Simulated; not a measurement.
# I2Br4Cs2Pd, PBE: a self-consistent calculation at fixed positions

Program: an electronic-structure code (development build), plane waves with its own PAW datasets. The cell is a known structure type with other elements put in, then strained and with its atoms displaced. It was generated, and needn't be a real material.

## Input

Lengths are in Å, energies in eV and positions fractional. Keys for the starting density, mixing and convergence are left out.

```yaml
crystal:
  lattice:
    - [-4.108723, 4.138982, 4.579188]
    - [4.058501, -4.138269, 4.533038]
    - [4.141484, 4.17103, -4.578543]
  atoms:
    - { symbol: I, position: [0.336112, 0.33253, 0.987897] }
    - { symbol: I, position: [0.652165, 0.642241, 0.000135] }
    - { symbol: Br, position: [0.187148, 0.199888, 0.405217] }
    - { symbol: Br, position: [0.184617, 0.792278, 0.992978] }
    - { symbol: Br, position: [0.796716, 0.804827, 0.595643] }
    - { symbol: Br, position: [0.793665, 0.198493, 0.003401] }
    - { symbol: Cs, position: [0.74442, 0.247585, 0.501333] }
    - { symbol: Cs, position: [0.250255, 0.768389, 0.492929] }
    - { symbol: Pd, position: [0.999833, 0.998417, 0.008236] }
kpoints:
  mp_grid: { grid: [3, 3, 3], shift: [0.5, 0.5, 0.0] }
magnetization:
  spin_polarized: false
scf:
  occupations: { method: fermi_dirac }
  lower_state_search: "off"
hamiltonian:
  pseudopotentials: { kind: paw }
  xc: pbe
basis:
  ecutwfc: 420
```

## Result

- Free energy: -44480.9487 eV per cell, -4942.3276 eV per atom (its zero depends on the PAW datasets)
- Energy extrapolated to zero smearing: -44480.9446 eV per cell
- Valence electrons: 98
- k-points at the start of the run: 14
- Spin: not polarised

Electrons near each atom are the smooth valence density's integral over a sphere (radii in Å: I 1.40, Br 1.40, Cs 1.40, Pd 1.40). The spheres may overlap, only waves up to 11 Å⁻¹ are summed, and the values aren't ionic charges.

| Atom | Electrons |
|---|---|
| I 1 | 15.03 |
| I 2 | 15.02 |
| Br 3 | 6.19 |
| Br 4 | 6.24 |
| Br 5 | 6.13 |
| Br 6 | 6.17 |
| Cs 7 | 6.68 |
| Cs 8 | 6.69 |
| Pd 9 | 17.62 |

Long-wave Fourier components of the smooth valence density, as its integral over the cell times exp(-iG·r), in electrons:

| h k l | d, Å | Re | Im |
|---|---|---|---|
| 1 0 0 | 6.141 | 7.35 | -0.10 |
| 0 1 -1 | 6.139 | 3.97 | 0.35 |
| 1 0 -1 | 6.129 | 5.88 | 1.21 |
| 0 1 0 | 6.062 | 7.32 | -1.15 |
| 0 0 1 | 5.860 | 33.8 | 0.19 |
| 1 -1 0 | 5.814 | 34.1 | -1.85 |
| 1 1 -1 | 4.556 | 13.8 | 1.93 |
| 1 -1 1 | 4.155 | 34.5 | -0.95 |
| 1 -1 -1 | 4.100 | 33.8 | -1.63 |
| 1 1 -2 | 3.610 | 14.8 | 0.93 |
| 2 0 -1 | 3.600 | 14.1 | 0.54 |
| 1 1 0 | 3.583 | 13.8 | -0.66 |
| 0 2 -1 | 3.572 | 14.6 | -1.41 |
| 0 1 -2 | 3.448 | -3.45 | 1.39 |

This state isn't known to be the ground state.
